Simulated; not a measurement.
# CoV2O6, r2SCAN +U: a self-consistent calculation at fixed positions

Program: an electronic-structure code (development build), plane waves with its own PAW datasets. The cell matches entry 2002322 of the Crystallography Open Database, at 0.999 times its volume per atom.

## Input

Lengths are in Å, energies in eV and positions fractional. Keys for the starting density, mixing and convergence are left out.

```yaml
crystal:
  lattice:
    - [4.6270556, 1.75364208, 0.0]
    - [4.6270556, -1.75364208, 0.0]
    - [2.43332335, 0.0, -6.1615724]
  atoms:
    - { symbol: Co, position: [0.0, 0.0, 0.0] }
    - { symbol: V, position: [0.8148, 0.7978, 0.6554] }
    - { symbol: V, position: [0.2022, 0.1852, 0.3446] }
    - { symbol: O, position: [0.673, 0.635, 0.89] }
    - { symbol: O, position: [0.365, 0.327, 0.11] }
    - { symbol: O, position: [0.978, 0.952, 0.723] }
    - { symbol: O, position: [0.048, 0.022, 0.277] }
    - { symbol: O, position: [0.708, 0.676, 0.436] }
    - { symbol: O, position: [0.324, 0.292, 0.564] }
kpoints:
  mp_grid: { grid: [6, 6, 3], shift: [0.5, 0.5, 0.5] }
magnetization:
  spin_polarized: true
scf:
  occupations: { method: fermi_dirac }
hamiltonian:
  pseudopotentials: { kind: paw }
  xc: r2scan
  hubbard:
    projectors: atomic
    sites:
      - { species: Co, l: d, u: 3.97, j: 0.48 }
      - { species: V, l: d, u: 6.86, j: 0.56 }
basis:
  ecutwfc: 500
```

## Result

- Free energy: -14365.7225 eV per cell, -1596.1914 eV per atom (its zero depends on the PAW datasets)
- Energy extrapolated to zero smearing: -14365.7225 eV per cell
- Valence electrons: 79
- k-points at the start of the run: 33
- Spin: collinear
- Total spin moment of the cell: about 3.0 μB

Electrons near each atom are the smooth valence density's integral over a sphere (radii in Å: Co 1.39, V 1.40, O 0.95). The spheres may overlap, only waves up to 11 Å⁻¹ are summed, and the values aren't ionic charges. The spin moments are the program's own, from other spheres that don't overlap.

| Atom | Electrons | Spin moment, μB |
|---|---|---|
| Co 1 | 16.26 | 2.58 |
| V 2 | 14.29 | 0.15 |
| V 3 | 14.29 | 0.15 |
| O 4 | 5.75 | -0.04 |
| O 5 | 5.75 | -0.04 |
| O 6 | 5.76 | -0.04 |
| O 7 | 5.76 | -0.04 |
| O 8 | 5.83 | -0.04 |
| O 9 | 5.83 | -0.04 |

Long-wave Fourier components of the smooth valence density, as the integral over the cell of the density times exp(-iG·r), in electrons:

| h k l | d, Å | Re | Im |
|---|---|---|---|
| 0 0 1 | 6.162 | -0.76 | 0.00 |
| 1 1 1 | 4.359 | 13.7 | 0.00 |
| 1 1 0 | 4.304 | -2.89 | 0.00 |
| 0 1 0 | 3.248 | 19.1 | 0.08 |
| 1 0 0 | 3.248 | 19.1 | -0.08 |
| 1 1 2 | 3.102 | 28.1 | 0.00 |
| 0 0 2 | 3.081 | 5.69 | 0.00 |
| 0 1 1 | 3.053 | -9.21 | -1.53 |
| 1 0 1 | 3.053 | -9.21 | 1.53 |
| 1 1 -1 | 3.042 | 31.3 | 0.00 |
| 0 1 -1 | 2.722 | 21.5 | 0.58 |
| 1 0 -1 | 2.722 | 21.5 | -0.58 |
| 0 1 2 | 2.408 | 0.90 | -1.53 |
| 1 0 2 | 2.408 | 0.90 | 1.53 |

This state isn't known to be the ground state.
